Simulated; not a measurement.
# SnNd3, PBE: a self-consistent calculation at fixed positions

Program: an electronic-structure code (development build), plane waves with its own PAW datasets. The cell is a known structure type with other elements put in, then strained and with its atoms displaced. It was generated, and needn't be a real material.

## Input

Lengths are in Å, energies in eV and positions fractional. Keys for the starting density, mixing and convergence are left out.

```yaml
crystal:
  lattice:
    - [4.851828, 0.051309, 0.025653]
    - [0.051309, 4.97766, 0.049965]
    - [0.025653, 0.049965, 5.113809]
  atoms:
    - { symbol: Sn, position: [0.030027, 0.015079, 0.958003] }
    - { symbol: Nd, position: [0.021287, 0.559437, 0.53498] }
    - { symbol: Nd, position: [0.47654, 0.02789, 0.49036] }
    - { symbol: Nd, position: [0.525602, 0.550811, 0.025584] }
kpoints:
  mp_grid: { grid: [4, 4, 4], shift: [0.5, 0.0, 0.0] }
magnetization:
  spin_polarized: false
scf:
  occupations: { method: fermi_dirac }
  lower_state_search: "off"
hamiltonian:
  pseudopotentials: { kind: paw }
  xc: pbe
basis:
  ecutwfc: 420
```

## Result

- Free energy: -28014.0757 eV per cell, -7003.5189 eV per atom (its zero depends on the PAW datasets)
- Energy extrapolated to zero smearing: -28013.2686 eV per cell
- Valence electrons: 56
- k-points at the start of the run: 32
- Spin: not polarised

Electrons near each atom are the smooth valence density's integral over a sphere (radii in Å: Sn 1.40, Nd 1.40). The spheres may overlap, only waves up to 11 Å⁻¹ are summed, and the values aren't ionic charges.

| Atom | Electrons |
|---|---|
| Sn 1 | 12.28 |
| Nd 2 | 11.62 |
| Nd 3 | 11.60 |
| Nd 4 | 11.58 |

Long-wave Fourier components of the smooth valence density, as the integral over the cell of the density times exp(-iG·r), in electrons:

| h k l | d, Å | Re | Im |
|---|---|---|---|
| 0 0 1 | 5.113 | 0.69 | 2.98 |
| 0 1 0 | 4.976 | 2.02 | 4.16 |
| 1 0 0 | 4.851 | 0.97 | -3.34 |
| 0 1 1 | 3.602 | 0.95 | 1.69 |
| 1 0 1 | 3.537 | 2.23 | 7.54 |
| 0 1 -1 | 3.531 | 1.17 | -1.43 |
| 1 1 0 | 3.510 | 1.28 | -2.22 |
| 1 0 -1 | 3.502 | 0.61 | -4.02 |
| 1 -1 0 | 3.438 | 2.03 | -3.86 |
| 1 1 1 | 2.923 | 24.0 | -7.90 |
| 1 1 -1 | 2.866 | 24.4 | -8.25 |
| 1 -1 -1 | 2.862 | 24.4 | 3.50 |
| 1 -1 1 | 2.845 | 25.4 | 3.68 |
| 0 0 2 | 2.556 | 20.8 | 0.29 |

This state isn't known to be the ground state. Spin polarisation was switched off, and a magnetic state may lie much lower.
